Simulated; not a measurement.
# RbBr, HSE06 with spin-orbit coupling: a self-consistent calculation at fixed positions

Program: an electronic-structure code (development build), plane waves with its own PAW datasets. The cell is a known structure type with other elements put in, then strained and with its atoms displaced. It was generated, and needn't be a real material.

## Input

Lengths are in Å, energies in eV and positions fractional. Keys for the starting density, mixing and convergence are left out.

```yaml
crystal:
  lattice:
    - [0.038476, 3.475024, 3.489655]
    - [3.50609, 0.006055, 3.522075]
    - [3.455892, 3.457247, 0.056253]
  atoms:
    - { symbol: Rb, position: [0.989925, 0.011477, 0.020708] }
    - { symbol: Br, position: [0.515115, 0.47235, 0.535765] }
kpoints:
  mp_grid: { grid: [3, 3, 3], shift: [0, 0, 0] }
magnetization:
  noncollinear: true
  spin_orbit: true
scf:
  occupations: { method: fermi_dirac }
hamiltonian:
  pseudopotentials: { kind: paw_fr }
  xc: hse06
basis:
  ecutwfc: 420
```

## Result

The hybrid ran on the mesh above. Its free energy and density were then corrected to a 5×5×5 mesh, by adding the change that a PBE run showed between the two meshes.

- Free energy: -6057.0016 eV per cell, -3028.5008 eV per atom (its zero depends on the PAW datasets)
- Valence electrons: 16
- k-points at the start of the run: 14
- Spin: spinor wavefunctions, with every site's spin moment under 0.01 μB

Electrons near each atom are the smooth valence density's integral over a sphere (radii in Å: Rb 1.40, Br 1.40). The spheres may overlap, only waves up to 11 Å⁻¹ are summed, and the values aren't ionic charges.

| Atom | Electrons |
|---|---|
| Rb 1 | 7.46 |
| Br 2 | 6.12 |

Long-wave Fourier components of the smooth valence density, as its integral over the cell times exp(-iG·r), in electrons:

| h k l | d, Å | Re | Im |
|---|---|---|---|
| 1 1 1 | 4.042 | 1.17 | -0.13 |
| 0 1 0 | 4.033 | 1.23 | -1.18 |
| 1 0 0 | 3.983 | 1.19 | 0.77 |
| 0 0 1 | 3.956 | 1.25 | 0.25 |
| 1 1 0 | 3.477 | 8.66 | 0.25 |
| 1 0 1 | 3.463 | 8.42 | -1.50 |
| 0 1 1 | 3.461 | 8.51 | -1.17 |
| 1 2 1 | 2.485 | 4.85 | -0.60 |
| 2 1 1 | 2.462 | 4.75 | -0.65 |
| 1 -1 0 | 2.452 | 4.68 | -0.05 |
| 0 1 -1 | 2.445 | 4.60 | 0.84 |
| 1 1 2 | 2.444 | 4.50 | -1.42 |
| 1 0 -1 | 2.422 | 4.56 | 0.78 |
| 2 2 1 | 2.113 | 1.20 | -0.26 |

This state isn't known to be the ground state.
